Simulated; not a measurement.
# Bi2Fe2O6, PBE +U: a self-consistent calculation at fixed positions

Program: an electronic-structure code (development build), plane waves with its own PAW datasets. The cell matches entry 2102915 of the Crystallography Open Database, at 0.985 times its volume per atom.

## Input

Lengths are in Å, energies in eV and positions fractional. Keys for the starting density, mixing and convergence are left out.

```yaml
crystal:
  lattice:
    - [2.78658573, 1.60884049, 4.62545249]
    - [-2.78658573, 1.60884049, 4.62545249]
    - [0.0, -3.21768099, 4.62545249]
  atoms:
    - { symbol: Bi, position: [0.0, 0.0, 0.0] }
    - { symbol: Bi, position: [0.5, 0.5, 0.5] }
    - { symbol: Fe, position: [0.22153, 0.22153, 0.22153] }
    - { symbol: Fe, position: [0.72153, 0.72153, 0.72153] }
    - { symbol: O, position: [0.40139, 0.52219, 0.93599] }
    - { symbol: O, position: [0.93599, 0.40139, 0.52219] }
    - { symbol: O, position: [0.52219, 0.93599, 0.40139] }
    - { symbol: O, position: [0.43599, 0.02219, 0.90139] }
    - { symbol: O, position: [0.02219, 0.90139, 0.43599] }
    - { symbol: O, position: [0.90139, 0.43599, 0.02219] }
kpoints:
  mp_grid: { grid: [4, 4, 4], shift: [0.0, 0.0, 0.0] }
magnetization:
  spin_polarized: true
scf:
  occupations: { method: gaussian, width: 0.0478 }
hamiltonian:
  pseudopotentials: { kind: paw }
  xc: pbe
  hubbard: { projectors: atomic, sites: [{ species: Fe, l: d, u_eff: 4.79 }] }
basis:
  ecutwfc: 420
```

## Result

- Free energy: -37151.2741 eV per cell, -3715.1274 eV per atom (its zero depends on the PAW datasets)
- Energy extrapolated to zero smearing: -37151.2741 eV per cell
- Valence electrons: 98
- k-points at the start of the run: 36 (the crystal's symmetry wasn't imposed)
- Spin: collinear
- Total spin moment of the cell: about 0.0 μB

Electrons near each atom are the smooth valence density's integral over a sphere (radii in Å: Bi 1.40, Fe 1.40, O 0.95). The spheres may overlap, only waves up to 11 Å⁻¹ are summed, and the values aren't ionic charges. The spin moments are the program's own, from other spheres that don't overlap.

| Atom | Electrons | Spin moment, μB |
|---|---|---|
| Bi 1 | 12.65 | 0.00 |
| Bi 2 | 12.65 | 0.00 |
| Fe 3 | 15.86 | 3.75 |
| Fe 4 | 15.86 | -3.75 |
| O 5 | 5.69 | 0.04 |
| O 6 | 5.69 | 0.04 |
| O 7 | 5.69 | 0.04 |
| O 8 | 5.69 | -0.04 |
| O 9 | 5.69 | -0.04 |
| O 10 | 5.69 | -0.04 |

Long-wave Fourier components of the smooth valence density, as its integral over the cell times exp(-iG·r), in electrons:

| h k l | d, Å | Re | Im |
|---|---|---|---|
| 1 1 0 | 3.962 | -10.1 | -15.5 |
| 0 1 1 | 3.962 | -10.1 | -15.5 |
| 1 0 1 | 3.962 | -10.1 | -15.5 |
| 1 1 2 | 2.817 | 26.4 | 8.10 |
| 1 2 1 | 2.817 | 26.4 | 8.10 |
| 2 1 1 | 2.817 | 26.4 | 8.10 |
| 0 1 -1 | 2.787 | 26.4 | 0.00 |
| 1 0 -1 | 2.787 | 26.4 | 0.00 |
| 1 -1 0 | 2.787 | 26.4 | 0.00 |
| 0 1 2 | 2.387 | -8.25 | 6.73 |
| 1 0 2 | 2.387 | 8.25 | -6.73 |
| 1 2 0 | 2.387 | -8.25 | 6.73 |
| 2 1 0 | 2.387 | 8.25 | -6.73 |
| 0 2 1 | 2.387 | 8.25 | -6.73 |

This state isn't known to be the ground state.
